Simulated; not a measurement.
# Na2Sb4In2K4, RPBE with spin-orbit coupling: a self-consistent calculation at fixed positions

Program: an electronic-structure code (development build), plane waves with its own PAW datasets. The cell is a known structure type with other elements put in, at an estimated volume. It was generated, and needn't be a real material.

## Input

Lengths are in Å, energies in eV and positions fractional. Keys for the starting density, mixing and convergence are left out.

```yaml
crystal:
  lattice:
    - [0.0, 0.0, 6.989274]
    - [6.976909, 0.0, 0.0]
    - [3.488454, 7.876573, -3.494637]
  atoms:
    - { symbol: Na, position: [0.25, 0.0, 0.0] }
    - { symbol: Na, position: [0.75, 0.0, 0.0] }
    - { symbol: Sb, position: [0.60102, 0.61508, 0.20204] }
    - { symbol: Sb, position: [0.39898, 0.38492, 0.79796] }
    - { symbol: Sb, position: [0.89898, 0.81712, 0.79796] }
    - { symbol: Sb, position: [0.10102, 0.18288, 0.20204] }
    - { symbol: In, position: [0.75, 0.5, 0.0] }
    - { symbol: In, position: [0.25, 0.5, 0.0] }
    - { symbol: K, position: [0.8239, 0.41513, 0.6478] }
    - { symbol: K, position: [0.1761, 0.58487, 0.3522] }
    - { symbol: K, position: [0.6761, 0.06293, 0.3522] }
    - { symbol: K, position: [0.3239, 0.93707, 0.6478] }
kpoints:
  mp_grid: { grid: [3, 3, 3], shift: [0.0, 0.0, 0.5] }
magnetization:
  noncollinear: true
  spin_orbit: true
scf:
  occupations: { method: methfessel_paxton, width: 0.2024 }
hamiltonian:
  pseudopotentials: { kind: paw_fr }
  xc: rpbe
basis:
  ecutwfc: 420
```

## Result

- Free energy: -46349.9743 eV per cell, -3862.4979 eV per atom (its zero depends on the PAW datasets)
- Energy extrapolated to zero smearing: -46349.9746 eV per cell
- Valence electrons: 140
- k-points at the start of the run: 27 (the crystal's symmetry wasn't imposed)
- Spin: spinor wavefunctions, with every site's spin moment under 0.01 μB

Electrons near each atom are the smooth valence density's integral over a sphere (radii in Å: Na 1.40, Sb 1.40, In 1.40, K 1.40). The spheres may overlap, only waves up to 11 Å⁻¹ are summed, and the values aren't ionic charges.

| Atom | Electrons |
|---|---|
| Na 1 | 8.34 |
| Na 2 | 8.34 |
| Sb 3 | 13.24 |
| Sb 4 | 13.24 |
| Sb 5 | 13.24 |
| Sb 6 | 13.24 |
| In 7 | 11.53 |
| In 8 | 11.53 |
| K 9 | 7.84 |
| K 10 | 7.84 |
| K 11 | 7.84 |
| K 12 | 7.84 |

Long-wave Fourier components of the smooth valence density, as the integral over the cell of the density times exp(-iG·r), in electrons:

| h k l | d, Å | Re | Im |
|---|---|---|---|
| 0 0 1 | 7.877 | 37.8 | 0.00 |
| 0 1 0 | 6.379 | -14.2 | 0.00 |
| 0 1 1 | 6.379 | -14.2 | 0.00 |
| 0 1 -1 | 4.196 | -2.47 | 0.00 |
| 0 1 2 | 4.196 | -2.47 | 0.00 |
| 1 1 -1 | 4.184 | 21.8 | 0.00 |
| 1 -1 0 | 4.184 | 21.8 | 0.00 |
| 1 1 1 | 4.184 | -21.8 | 0.00 |
| 1 -1 -2 | 4.184 | -21.8 | 0.00 |
| 0 0 2 | 3.938 | -9.91 | 0.00 |
| 2 0 -1 | 3.495 | 32.2 | 0.00 |
| 0 2 1 | 3.489 | -27.9 | 0.00 |
| 2 0 0 | 3.194 | -31.3 | 0.00 |
| 2 0 -2 | 3.194 | -31.3 | 0.00 |

This state isn't known to be the ground state.
